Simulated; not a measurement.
# O3CrHo, a composed functional: a self-consistent calculation at fixed positions

Program: an electronic-structure code (development build), plane waves with its own PAW datasets. The cell is a known structure type with other elements put in, at an estimated volume. It was generated, and needn't be a real material.

## Input

Lengths are in Å, energies in eV and positions fractional. Keys for the starting density, mixing and convergence are left out.

```yaml
crystal:
  lattice:
    - [3.786865, 0.0, 0.0]
    - [0.0, 3.786865, 0.0]
    - [0.0, 0.0, 3.786865]
  atoms:
    - { symbol: O, position: [0.5, 0.5, 0.0] }
    - { symbol: O, position: [0.0, 0.5, 0.5] }
    - { symbol: O, position: [0.5, 0.0, 0.5] }
    - { symbol: Cr, position: [0.5, 0.5, 0.5] }
    - { symbol: Ho, position: [0.0, 0.0, 0.0] }
kpoints:
  mp_grid: { grid: [3, 3, 3], shift: [0, 0, 0] }
magnetization:
  spin_polarized: false
scf:
  occupations: { method: methfessel_paxton, width: 0.0156 }
hamiltonian:
  pseudopotentials: { kind: paw }
  xc: { exchange: pbe, correlation: pbe, exx: { coeff: 0.324 } }
basis:
  ecutwfc: 420
```

## Result

The hybrid ran on the mesh above. Its free energy and density were then corrected to a 5×5×5 mesh, by adding the change that a PBE run showed between the two meshes.

- Free energy: -16394.3555 eV per cell, -3278.8711 eV per atom (its zero depends on the PAW datasets)
- Valence electrons: 53
- Spin: not polarised

Electrons near each atom are the smooth valence density's integral over a sphere (radii in Å: O 0.95, Cr 1.40, Ho 1.40). The spheres may overlap, only waves up to 11 Å⁻¹ are summed, and the values aren't ionic charges.

| Atom | Electrons |
|---|---|
| O 1 | 5.82 |
| O 2 | 5.81 |
| O 3 | 5.81 |
| Cr 4 | 15.02 |
| Ho 5 | 18.56 |

Long-wave Fourier components of the smooth valence density, as the integral over the cell of the density times exp(-iG·r), in electrons:

| h k l | d, Å | Re | Im |
|---|---|---|---|
| 0 0 1 | 3.787 | -0.32 | 0.00 |
| 0 1 0 | 3.787 | -0.25 | 0.00 |
| 1 0 0 | 3.787 | -0.33 | 0.00 |
| 0 1 1 | 2.678 | 16.7 | 0.00 |
| 0 1 -1 | 2.678 | 16.7 | 0.00 |
| 1 0 1 | 2.678 | 16.6 | 0.00 |
| 1 0 -1 | 2.678 | 16.9 | 0.00 |
| 1 1 0 | 2.678 | 16.7 | 0.00 |
| 1 -1 0 | 2.678 | 16.7 | 0.00 |
| 1 1 1 | 2.186 | 13.5 | 0.00 |
| 1 1 -1 | 2.186 | 13.3 | 0.00 |
| 1 -1 1 | 2.186 | 13.5 | 0.00 |
| 1 -1 -1 | 2.186 | 13.3 | 0.00 |
| 0 0 2 | 1.893 | 23.3 | 0.00 |

A later search on this cell and these settings reached a state 228 meV per atom lower, so the state above isn't the ground state. Spin polarisation was switched off, and a magnetic state may lie much lower.
